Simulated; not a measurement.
# Be3Se4, PBE: a self-consistent calculation at fixed positions

Program: an electronic-structure code (development build), plane waves with its own PAW datasets. The cell is a crystal's, with a point defect. It was generated, and needn't be a real material.

## Input

Lengths are in Å, energies in eV and positions fractional. Keys for the starting density, mixing and convergence are left out.

```yaml
crystal:
  lattice:
    - [-2.578362, 0.11724, 2.563114]
    - [2.6556, -5.045378, 2.405872]
    - [2.482312, 5.10657, 2.701543]
  atoms:
    - { symbol: Be, position: [0.035446, 0.016804, 0.975808] }
    - { symbol: Be, position: [0.987054, 0.499466, 0.487975] }
    - { symbol: Be, position: [0.50763, 0.507152, 0.999456] }
    - { symbol: Se, position: [0.961964, 0.103988, 0.365028] }
    - { symbol: Se, position: [0.990234, 0.635497, 0.867581] }
    - { symbol: Se, position: [0.522731, 0.107248, 0.88289] }
    - { symbol: Se, position: [0.504184, 0.615733, 0.354557] }
kpoints:
  mp_grid: { grid: [5, 3, 3], shift: [0.0, 0.5, 0.5] }
magnetization:
  spin_polarized: false
scf:
  occupations: { method: fermi_dirac }
  lower_state_search: "off"
hamiltonian:
  pseudopotentials: { kind: paw }
  xc: pbe
basis:
  ecutwfc: 420
```

## Result

- Free energy: -22157.3285 eV per cell, -3165.3326 eV per atom (its zero depends on the PAW datasets)
- Energy extrapolated to zero smearing: -22157.2783 eV per cell
- Valence electrons: 70
- k-points at the start of the run: 23
- Spin: not polarised

Electrons near each atom are the smooth valence density's integral over a sphere (radii in Å: Be 1.31, Se 1.40). The spheres may overlap, only waves up to 11 Å⁻¹ are summed, and the values aren't ionic charges.

| Atom | Electrons |
|---|---|
| Be 1 | 2.53 |
| Be 2 | 2.07 |
| Be 3 | 2.19 |
| Se 4 | 14.77 |
| Se 5 | 15.24 |
| Se 6 | 15.19 |
| Se 7 | 15.13 |

Long-wave Fourier components of the smooth valence density, as its integral over the cell times exp(-iG·r), in electrons:

| h k l | d, Å | Re | Im |
|---|---|---|---|
| 0 0 1 | 5.942 | 3.46 | -1.76 |
| 0 1 0 | 5.846 | 1.01 | 2.55 |
| 0 1 -1 | 5.067 | 3.06 | -0.27 |
| 1 0 0 | 3.630 | 0.49 | 5.56 |
| 0 1 1 | 3.622 | 0.82 | 1.05 |
| 1 -1 0 | 3.145 | -0.35 | 1.14 |
| 1 0 1 | 3.143 | -0.97 | 1.24 |
| 0 1 -2 | 3.082 | 3.91 | -4.57 |
| 1 0 -1 | 3.054 | -2.21 | -2.01 |
| 1 -1 1 | 3.046 | 2.69 | -43.1 |
| 0 2 -1 | 3.042 | 0.01 | 0.68 |
| 1 1 0 | 3.026 | 3.28 | 3.60 |
| 0 0 2 | 2.971 | -2.43 | 42.9 |
| 0 2 0 | 2.923 | 6.55 | -42.1 |

This state isn't known to be the ground state.
